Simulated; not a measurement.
# Tl2NdF6Mo, PBE: a self-consistent calculation at fixed positions

Program: an electronic-structure code (development build), plane waves with its own PAW datasets. The cell is a known structure type with other elements put in, then strained and with its atoms displaced. It was generated, and needn't be a real material.

## Input

Lengths are in Å, energies in eV and positions fractional. Keys for the starting density, mixing and convergence are left out.

```yaml
crystal:
  lattice:
    - [0.016381, 4.064772, 4.286882]
    - [4.03454, -0.054195, 4.357459]
    - [4.10636, 4.207168, -0.126015]
  atoms:
    - { symbol: Tl, position: [0.262485, 0.244904, 0.212014] }
    - { symbol: Tl, position: [0.730937, 0.740749, 0.758256] }
    - { symbol: Nd, position: [0.494515, 0.49035, 0.52504] }
    - { symbol: F, position: [0.749469, 0.228499, 0.254586] }
    - { symbol: F, position: [0.250401, 0.729279, 0.259272] }
    - { symbol: F, position: [0.221715, 0.759076, 0.761079] }
    - { symbol: F, position: [0.776212, 0.240641, 0.742365] }
    - { symbol: F, position: [0.250303, 0.217852, 0.732063] }
    - { symbol: F, position: [0.784481, 0.757369, 0.211009] }
    - { symbol: Mo, position: [0.981881, 0.982292, 0.004387] }
kpoints:
  mp_grid: { grid: [4, 4, 4], shift: [0.5, 0.5, 0.0] }
magnetization:
  spin_polarized: false
scf:
  occupations: { method: fermi_dirac }
  lower_state_search: "off"
hamiltonian:
  pseudopotentials: { kind: paw }
  xc: pbe
basis:
  ecutwfc: 420
```

## Result

- Free energy: -40025.4395 eV per cell, -4002.5440 eV per atom (its zero depends on the PAW datasets)
- Energy extrapolated to zero smearing: -40025.0783 eV per cell
- Valence electrons: 96
- k-points at the start of the run: 32
- Spin: not polarised

Electrons near each atom are the smooth valence density's integral over a sphere (radii in Å: Tl 1.40, Nd 1.40, F 0.96, Mo 1.40). The spheres may overlap, only waves up to 11 Å⁻¹ are summed, and the values aren't ionic charges.

| Atom | Electrons |
|---|---|
| Tl 1 | 11.22 |
| Tl 2 | 11.21 |
| Nd 3 | 12.02 |
| F 4 | 6.78 |
| F 5 | 6.75 |
| F 6 | 6.85 |
| F 7 | 6.81 |
| F 8 | 6.71 |
| F 9 | 6.80 |
| Mo 10 | 13.40 |

Long-wave Fourier components of the smooth valence density, as its integral over the cell times exp(-iG·r), in electrons:

| h k l | d, Å | Re | Im |
|---|---|---|---|
| 0 0 1 | 4.975 | 4.18 | 1.69 |
| 0 1 0 | 4.859 | 2.81 | 0.66 |
| 1 1 1 | 4.788 | 3.20 | 2.93 |
| 1 0 0 | 4.759 | 2.24 | 0.67 |
| 1 1 0 | 4.381 | 13.4 | 4.08 |
| 1 0 1 | 4.159 | 13.3 | 0.13 |
| 0 1 1 | 4.061 | 13.1 | 1.79 |
| 0 1 -1 | 3.088 | 18.0 | 2.89 |
| 1 0 -1 | 2.997 | 17.3 | 2.09 |
| 1 2 1 | 2.960 | 17.1 | 2.55 |
| 2 1 1 | 2.950 | 16.5 | 6.81 |
| 1 1 2 | 2.937 | 15.3 | 6.29 |
| 1 -1 0 | 2.876 | 16.4 | -1.10 |
| 1 1 -1 | 2.659 | -6.44 | 1.10 |

This state isn't known to be the ground state.
